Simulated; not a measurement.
# Cs4F8O2Te2, a composed functional: a self-consistent calculation at fixed positions

Program: an electronic-structure code (development build), plane waves with its own PAW datasets. The cell is strained, with displaced atoms. It was generated, and needn't be a real material.

## Input

Lengths are in Å, energies in eV and positions fractional. Keys for the starting density, mixing and convergence are left out.

```yaml
crystal:
  lattice:
    - [6.558002, -0.012701, -0.003515]
    - [3.292888, -7.139542, 0.000441]
    - [0.003764, 0.002153, -7.041317]
  atoms:
    - { symbol: Cs, position: [0.590116, 0.846354, 0.738819] }
    - { symbol: Cs, position: [0.438212, 0.149302, 0.27716] }
    - { symbol: F, position: [0.13602, 0.198662, 0.938297] }
    - { symbol: F, position: [0.892373, 0.77923, 0.437981] }
    - { symbol: F, position: [0.335114, 0.775671, 0.049319] }
    - { symbol: F, position: [0.693336, 0.174223, 0.563485] }
    - { symbol: F, position: [0.885984, 0.77946, 0.019175] }
    - { symbol: F, position: [0.123488, 0.229175, 0.549871] }
    - { symbol: F, position: [0.683907, 0.194678, 0.947967] }
    - { symbol: F, position: [0.324769, 0.791152, 0.461126] }
    - { symbol: Cs, position: [0.251139, 0.513933, 0.726811] }
    - { symbol: Cs, position: [0.76834, 0.46111, 0.228096] }
    - { symbol: O, position: [0.780878, 0.442605, 0.765733] }
    - { symbol: O, position: [0.208142, 0.553986, 0.25188] }
    - { symbol: Te, position: [0.903219, 0.22569, 0.755821] }
    - { symbol: Te, position: [0.08925, 0.799695, 0.297801] }
kpoints:
  mp_grid: { grid: [3, 3, 3], shift: [0.0, 0.5, 0.0] }
magnetization:
  spin_polarized: false
scf:
  occupations: { method: fermi_dirac }
  lower_state_search: "off"
hamiltonian:
  pseudopotentials: { kind: paw }
  xc: { exchange: { rpbe: 0.82, rpw86: 0.18 }, correlation: pbesol }
basis:
  ecutwfc: 420
```

## Result

- Free energy: -44457.3286 eV per cell, -2778.5830 eV per atom (its zero depends on the PAW datasets)
- Energy extrapolated to zero smearing: -44457.3286 eV per cell
- Valence electrons: 136
- k-points at the start of the run: 14
- Spin: not polarised

Electrons near each atom are the smooth valence density's integral over a sphere (radii in Å: Cs 1.40, F 0.96, O 0.95, Te 1.40). The spheres may overlap, only waves up to 11 Å⁻¹ are summed, and the values aren't ionic charges.

| Atom | Electrons |
|---|---|
| Cs 1 | 6.74 |
| Cs 2 | 6.74 |
| F 3 | 6.77 |
| F 4 | 6.94 |
| F 5 | 6.67 |
| F 6 | 6.74 |
| F 7 | 6.67 |
| F 8 | 6.75 |
| F 9 | 6.73 |
| F 10 | 6.78 |
| Cs 11 | 6.71 |
| Cs 12 | 6.70 |
| O 13 | 6.12 |
| O 14 | 5.77 |
| Te 15 | 15.73 |
| Te 16 | 15.41 |

Long-wave Fourier components of the smooth valence density, as its integral over the cell times exp(-iG·r), in electrons:

| h k l | d, Å | Re | Im |
|---|---|---|---|
| 0 1 0 | 7.133 | 3.63 | -0.58 |
| 0 0 1 | 7.041 | -4.18 | 3.07 |
| 1 1 0 | 5.967 | 16.2 | 1.29 |
| 1 0 0 | 5.950 | 21.8 | 1.05 |
| 0 1 -1 | 5.013 | -33.6 | -2.94 |
| 0 1 1 | 5.010 | 29.1 | -3.37 |
| 1 1 1 | 4.554 | 21.6 | -5.85 |
| 1 1 -1 | 4.551 | -22.5 | -3.83 |
| 1 0 1 | 4.547 | -22.1 | 4.99 |
| 1 0 -1 | 4.542 | 17.7 | 4.90 |
| 1 2 0 | 3.857 | -20.7 | 4.38 |
| 1 -1 0 | 3.843 | -20.1 | 1.79 |
| 0 2 0 | 3.567 | -45.9 | -0.54 |
| 0 0 2 | 3.521 | -6.15 | 8.21 |

This state isn't known to be the ground state.
